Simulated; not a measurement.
# F6KEuP2, PBE: a self-consistent calculation at fixed positions

Program: an electronic-structure code (development build), plane waves with its own PAW datasets. The cell is a known structure type with other elements put in, at an estimated volume. It was generated, and needn't be a real material.

## Input

Lengths are in Å, energies in eV and positions fractional. Keys for the starting density, mixing and convergence are left out.

```yaml
crystal:
  lattice:
    - [0.0, 4.356357, 4.356357]
    - [4.356357, 0.0, 4.356357]
    - [4.356357, 4.356357, 0.0]
  atoms:
    - { symbol: F, position: [0.775, 0.225, 0.225] }
    - { symbol: F, position: [0.225, 0.775, 0.225] }
    - { symbol: F, position: [0.225, 0.775, 0.775] }
    - { symbol: F, position: [0.775, 0.225, 0.775] }
    - { symbol: F, position: [0.225, 0.225, 0.775] }
    - { symbol: F, position: [0.775, 0.775, 0.225] }
    - { symbol: K, position: [0.5, 0.5, 0.5] }
    - { symbol: Eu, position: [0.0, 0.0, 0.0] }
    - { symbol: P, position: [0.25, 0.25, 0.25] }
    - { symbol: P, position: [0.75, 0.75, 0.75] }
kpoints:
  mp_grid: { grid: [4, 4, 4], shift: [0.0, 0.0, 0.0] }
magnetization:
  spin_polarized: false
scf:
  occupations: { method: methfessel_paxton, width: 0.0363 }
  lower_state_search: "off"
hamiltonian:
  pseudopotentials: { kind: paw }
  xc: pbe
basis:
  ecutwfc: 420
```

## Result

- Free energy: -16655.6050 eV per cell, -1665.5605 eV per atom (its zero depends on the PAW datasets)
- Energy extrapolated to zero smearing: -16655.6055 eV per cell
- Valence electrons: 78
- k-points at the start of the run: 8
- Spin: not polarised

Electrons near each atom are the smooth valence density's integral over a sphere (radii in Å: F 0.96, K 1.40, Eu 1.40, P 1.39). The spheres may overlap, only waves up to 11 Å⁻¹ are summed, and the values aren't ionic charges.

| Atom | Electrons |
|---|---|
| F 1 | 6.73 |
| F 2 | 6.73 |
| F 3 | 6.73 |
| F 4 | 6.73 |
| F 5 | 6.73 |
| F 6 | 6.73 |
| K 7 | 8.02 |
| Eu 8 | 16.05 |
| P 9 | 3.59 |
| P 10 | 3.59 |

Long-wave Fourier components of the smooth valence density, as its integral over the cell times exp(-iG·r), in electrons:

| h k l | d, Å | Re | Im |
|---|---|---|---|
| 0 0 1 | 5.030 | 12.3 | 0.00 |
| 0 1 0 | 5.030 | 12.3 | 0.00 |
| 1 0 0 | 5.030 | 12.3 | 0.00 |
| 1 1 1 | 5.030 | 12.3 | 0.00 |
| 0 1 1 | 4.356 | 26.5 | 0.00 |
| 1 0 1 | 4.356 | 26.5 | 0.00 |
| 1 1 0 | 4.356 | 26.5 | 0.00 |
| 0 1 -1 | 3.080 | 8.33 | 0.00 |
| 1 0 -1 | 3.080 | 8.33 | 0.00 |
| 1 1 2 | 3.080 | 8.33 | 0.00 |
| 1 2 1 | 3.080 | 8.33 | 0.00 |
| 1 -1 0 | 3.080 | 8.33 | 0.00 |
| 2 1 1 | 3.080 | 8.33 | 0.00 |
| 0 1 2 | 2.627 | 2.52 | 0.00 |

This state isn't known to be the ground state.
